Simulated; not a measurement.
# Be2Zn2P2, PBE: a self-consistent calculation at fixed positions

Program: an electronic-structure code (development build), plane waves with its own PAW datasets. The cell is a known structure type with other elements put in, at an estimated volume. It was generated, and needn't be a real material.

## Input

Lengths are in Å, energies in eV and positions fractional. Keys for the starting density, mixing and convergence are left out.

```yaml
crystal:
  lattice:
    - [3.631558, 0.0, 0.0]
    - [0.0, 3.631558, 0.0]
    - [0.0, 0.0, 6.056278]
  atoms:
    - { symbol: Be, position: [0.0, 0.0, 0.0] }
    - { symbol: Be, position: [0.5, 0.5, 0.0] }
    - { symbol: Zn, position: [0.5, 0.0, 0.659] }
    - { symbol: Zn, position: [0.0, 0.5, 0.341] }
    - { symbol: P, position: [0.5, 0.0, 0.219] }
    - { symbol: P, position: [0.0, 0.5, 0.781] }
kpoints:
  mp_grid: { grid: [5, 5, 3], shift: [0.5, 0.5, 0.0] }
magnetization:
  spin_polarized: false
scf:
  occupations: { method: fermi_dirac }
  lower_state_search: "off"
hamiltonian:
  pseudopotentials: { kind: paw }
  xc: pbe
basis:
  ecutwfc: 420
```

## Result

- Free energy: -8334.5221 eV per cell, -1389.0870 eV per atom (its zero depends on the PAW datasets)
- Energy extrapolated to zero smearing: -8334.4866 eV per cell
- Valence electrons: 38
- k-points at the start of the run: 12
- Spin: not polarised

Electrons near each atom are the smooth valence density's integral over a sphere (radii in Å: Be 1.31, Zn 1.40, P 1.39). The spheres may overlap, only waves up to 11 Å⁻¹ are summed, and the values aren't ionic charges.

| Atom | Electrons |
|---|---|
| Be 1 | 2.19 |
| Be 2 | 2.19 |
| Zn 3 | 11.26 |
| Zn 4 | 11.26 |
| P 5 | 4.77 |
| P 6 | 4.77 |

Long-wave Fourier components of the smooth valence density, as its integral over the cell times exp(-iG·r), in electrons:

| h k l | d, Å | Re | Im |
|---|---|---|---|
| 0 0 1 | 6.056 | -7.21 | 0.00 |
| 0 1 1 | 3.115 | 0.00 | 10.7 |
| 0 1 -1 | 3.115 | 0.00 | -10.7 |
| 1 0 1 | 3.115 | 0.00 | -10.7 |
| 1 0 -1 | 3.115 | 0.00 | 10.7 |
| 0 0 2 | 3.028 | -9.22 | 0.00 |
| 1 1 0 | 2.568 | -17.1 | 0.00 |
| 1 -1 0 | 2.568 | -17.1 | 0.00 |
| 1 1 1 | 2.364 | 7.92 | 0.00 |
| 1 1 -1 | 2.364 | 7.92 | 0.00 |
| 1 -1 1 | 2.364 | 7.92 | 0.00 |
| 1 -1 -1 | 2.364 | 7.92 | 0.00 |
| 0 1 2 | 2.326 | 0.00 | -13.7 |
| 0 1 -2 | 2.326 | 0.00 | 13.7 |

This state isn't known to be the ground state.
